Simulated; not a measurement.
# Cu2S2Fe2O2, r2SCAN: a self-consistent calculation at fixed positions

Program: an electronic-structure code (development build), plane waves with its own PAW datasets. The cell matches entry 7129253 of the Crystallography Open Database, at 1.021 times its volume per atom.

## Input

Lengths are in Å, energies in eV and positions fractional. Keys for the starting density, mixing and convergence are left out.

```yaml
crystal:
  lattice:
    - [3.848579, 0.0, 0.0]
    - [0.0, 3.848579, 0.0]
    - [0.0, 0.0, 8.705347]
  atoms:
    - { symbol: Cu, position: [0.75, 0.25, 0.5] }
    - { symbol: Cu, position: [0.25, 0.75, 0.5] }
    - { symbol: S, position: [0.25, 0.25, 0.3442] }
    - { symbol: S, position: [0.75, 0.75, 0.6558] }
    - { symbol: Fe, position: [0.25, 0.75, 0.0] }
    - { symbol: Fe, position: [0.75, 0.25, 0.0] }
    - { symbol: O, position: [0.25, 0.25, 0.9256] }
    - { symbol: O, position: [0.75, 0.75, 0.0744] }
kpoints:
  mp_grid: { grid: [5, 5, 2], shift: [0.0, 0.0, 0.0] }
magnetization:
  spin_polarized: false
scf:
  occupations: { method: fermi_dirac, width: 0.0787 }
  lower_state_search: "off"
hamiltonian:
  pseudopotentials: { kind: paw }
  xc: r2scan
basis:
  ecutwfc: 500
```

## Result

- Free energy: -25178.0252 eV per cell, -3147.2531 eV per atom (its zero depends on the PAW datasets)
- Energy extrapolated to zero smearing: -25177.8838 eV per cell
- Valence electrons: 94
- k-points at the start of the run: 12
- Spin: not polarised

Electrons near each atom are the smooth valence density's integral over a sphere (radii in Å: Cu 1.40, S 1.32, Fe 1.40, O 0.95). The spheres may overlap, only waves up to 11 Å⁻¹ are summed, and the values aren't ionic charges.

| Atom | Electrons |
|---|---|
| Cu 1 | 18.67 |
| Cu 2 | 18.67 |
| S 3 | 5.30 |
| S 4 | 5.30 |
| Fe 5 | 15.64 |
| Fe 6 | 15.64 |
| O 7 | 5.61 |
| O 8 | 5.61 |

Long-wave Fourier components of the smooth valence density, as its integral over the cell times exp(-iG·r), in electrons:

| h k l | d, Å | Re | Im |
|---|---|---|---|
| 0 0 1 | 8.705 | -1.92 | 0.00 |
| 0 0 2 | 4.353 | 62.5 | 0.00 |
| 0 1 1 | 3.520 | -1.02 | 0.00 |
| 0 1 -1 | 3.520 | 1.02 | 0.00 |
| 1 0 1 | 3.520 | -1.02 | 0.00 |
| 1 0 -1 | 3.520 | 1.02 | 0.00 |
| 0 0 3 | 2.902 | -0.23 | 0.00 |
| 0 1 2 | 2.883 | 11.4 | 0.00 |
| 0 1 -2 | 2.883 | -11.4 | 0.00 |
| 1 0 2 | 2.883 | 11.4 | 0.00 |
| 1 0 -2 | 2.883 | -11.4 | 0.00 |
| 1 1 0 | 2.721 | 36.6 | 0.00 |
| 1 -1 0 | 2.721 | -36.6 | 0.00 |
| 1 1 1 | 2.597 | -11.1 | 0.00 |

This state isn't known to be the ground state.
